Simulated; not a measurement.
# Ni3Zr3Ge3, PBE: a self-consistent calculation at fixed positions

Program: an electronic-structure code (development build), plane waves with its own PAW datasets. The cell is a known structure type with other elements put in, then strained and with its atoms displaced. It was generated, and needn't be a real material.

## Input

Lengths are in Å, energies in eV and positions fractional. Keys for the starting density, mixing and convergence are left out.

```yaml
crystal:
  lattice:
    - [3.357298, 5.846034, -0.098761]
    - [-3.344561, 5.83868, -0.215564]
    - [0.064165, -0.099692, 3.694322]
  atoms:
    - { symbol: Ni, position: [0.284145, 0.723564, 0.997182] }
    - { symbol: Ni, position: [0.761046, 0.991707, 0.011879] }
    - { symbol: Ni, position: [0.993359, 0.258934, 0.052375] }
    - { symbol: Zr, position: [0.548471, 0.417683, 0.515861] }
    - { symbol: Zr, position: [0.432501, 0.986581, 0.523556] }
    - { symbol: Zr, position: [0.985054, 0.568836, 0.473816] }
    - { symbol: Ge, position: [0.988899, 0.005773, 0.418853] }
    - { symbol: Ge, position: [0.369097, 0.299772, 0.005012] }
    - { symbol: Ge, position: [0.660768, 0.700875, 0.024617] }
kpoints:
  mp_grid: { grid: [3, 3, 5], shift: [0.5, 0.5, 0.5] }
magnetization:
  spin_polarized: false
scf:
  occupations: { method: fermi_dirac }
  lower_state_search: "off"
hamiltonian:
  pseudopotentials: { kind: paw }
  xc: pbe
basis:
  ecutwfc: 420
```

## Result

- Free energy: -42959.9102 eV per cell, -4773.3234 eV per atom (its zero depends on the PAW datasets)
- Energy extrapolated to zero smearing: -42959.8443 eV per cell
- Valence electrons: 132
- k-points at the start of the run: 23
- Spin: not polarised

Electrons near each atom are the smooth valence density's integral over a sphere (radii in Å: Ni 1.38, Zr 1.40, Ge 1.40). The spheres may overlap, only waves up to 11 Å⁻¹ are summed, and the values aren't ionic charges.

| Atom | Electrons |
|---|---|
| Ni 1 | 17.73 |
| Ni 2 | 17.98 |
| Ni 3 | 17.72 |
| Zr 4 | 10.17 |
| Zr 5 | 10.29 |
| Zr 6 | 10.10 |
| Ge 7 | 13.34 |
| Ge 8 | 13.58 |
| Ge 9 | 13.60 |

Long-wave Fourier components of the smooth valence density, as the integral over the cell of the density times exp(-iG·r), in electrons:

| h k l | d, Å | Re | Im |
|---|---|---|---|
| 1 1 0 | 5.836 | 6.76 | 1.52 |
| 1 0 0 | 5.819 | 3.02 | 3.16 |
| 0 1 0 | 5.801 | 10.2 | 0.31 |
| 0 0 1 | 3.689 | 34.0 | -12.4 |
| 2 1 0 | 3.370 | 3.73 | -22.3 |
| 1 2 0 | 3.359 | 7.76 | 14.7 |
| 1 -1 0 | 3.349 | 9.12 | 22.7 |
| 1 1 -1 | 3.197 | 2.83 | 3.23 |
| 0 1 -1 | 3.196 | 4.01 | 5.32 |
| 1 0 1 | 3.120 | -0.86 | -9.56 |
| 1 0 -1 | 3.111 | -7.24 | 12.2 |
| 1 1 1 | 3.045 | -4.34 | -2.04 |
| 0 1 1 | 3.035 | -2.21 | -2.29 |
| 2 2 0 | 2.918 | 2.06 | 5.24 |

This state isn't known to be the ground state. Spin polarisation was switched off, and a magnetic state may lie much lower.
